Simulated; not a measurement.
# FeBr2, PBE: a self-consistent calculation at fixed positions

Program: an electronic-structure code (development build), plane waves with its own PAW datasets. The cell is a known structure type with other elements put in, then strained and with its atoms displaced. It was generated, and needn't be a real material.

## Input

Lengths are in Å, energies in eV and positions fractional. Keys for the starting density, mixing and convergence are left out.

```yaml
crystal:
  lattice:
    - [1.929825, 3.091006, 0.074922]
    - [-1.907766, 3.078271, 0.027634]
    - [0.079009, 0.09893, 5.808233]
  atoms:
    - { symbol: Fe, position: [0.977829, 0.039776, 0.989871] }
    - { symbol: Br, position: [0.335469, 0.331179, 0.249324] }
    - { symbol: Br, position: [0.641741, 0.683725, 0.760567] }
kpoints:
  mp_grid: { grid: [6, 6, 3], shift: [0.5, 0.5, 0.0] }
magnetization:
  spin_polarized: false
scf:
  occupations: { method: fermi_dirac }
  lower_state_search: "off"
hamiltonian:
  pseudopotentials: { kind: paw }
  xc: pbe
basis:
  ecutwfc: 420
```

## Result

- Free energy: -10047.0380 eV per cell, -3349.0127 eV per atom (its zero depends on the PAW datasets)
- Energy extrapolated to zero smearing: -10047.0038 eV per cell
- Valence electrons: 30
- k-points at the start of the run: 54
- Spin: not polarised

Electrons near each atom are the smooth valence density's integral over a sphere (radii in Å: Fe 1.40, Br 1.40). The spheres may overlap, only waves up to 11 Å⁻¹ are summed, and the values aren't ionic charges.

| Atom | Electrons |
|---|---|
| Fe 1 | 15.43 |
| Br 2 | 6.07 |
| Br 3 | 6.10 |

Long-wave Fourier components of the smooth valence density, as the integral over the cell of the density times exp(-iG·r), in electrons:

| h k l | d, Å | Re | Im |
|---|---|---|---|
| 0 0 1 | 5.804 | 14.8 | 0.88 |
| 1 0 0 | 3.267 | 8.11 | 1.39 |
| 0 1 0 | 3.248 | 8.67 | -2.83 |
| 1 1 0 | 3.083 | 8.68 | -1.36 |
| 0 0 2 | 2.902 | 5.87 | 1.78 |
| 1 0 1 | 2.896 | 6.51 | 2.11 |
| 0 1 -1 | 2.840 | 14.9 | -3.52 |
| 0 1 1 | 2.830 | 6.27 | -1.71 |
| 1 0 -1 | 2.800 | 14.8 | 1.21 |
| 1 1 1 | 2.762 | 14.9 | -0.53 |
| 1 1 -1 | 2.686 | 6.51 | -2.10 |
| 1 0 2 | 2.214 | 10.2 | 2.48 |
| 0 1 -2 | 2.169 | 9.57 | -3.36 |
| 0 1 2 | 2.160 | 9.81 | -1.19 |

This state isn't known to be the ground state. Spin polarisation was switched off, and a magnetic state may lie much lower.
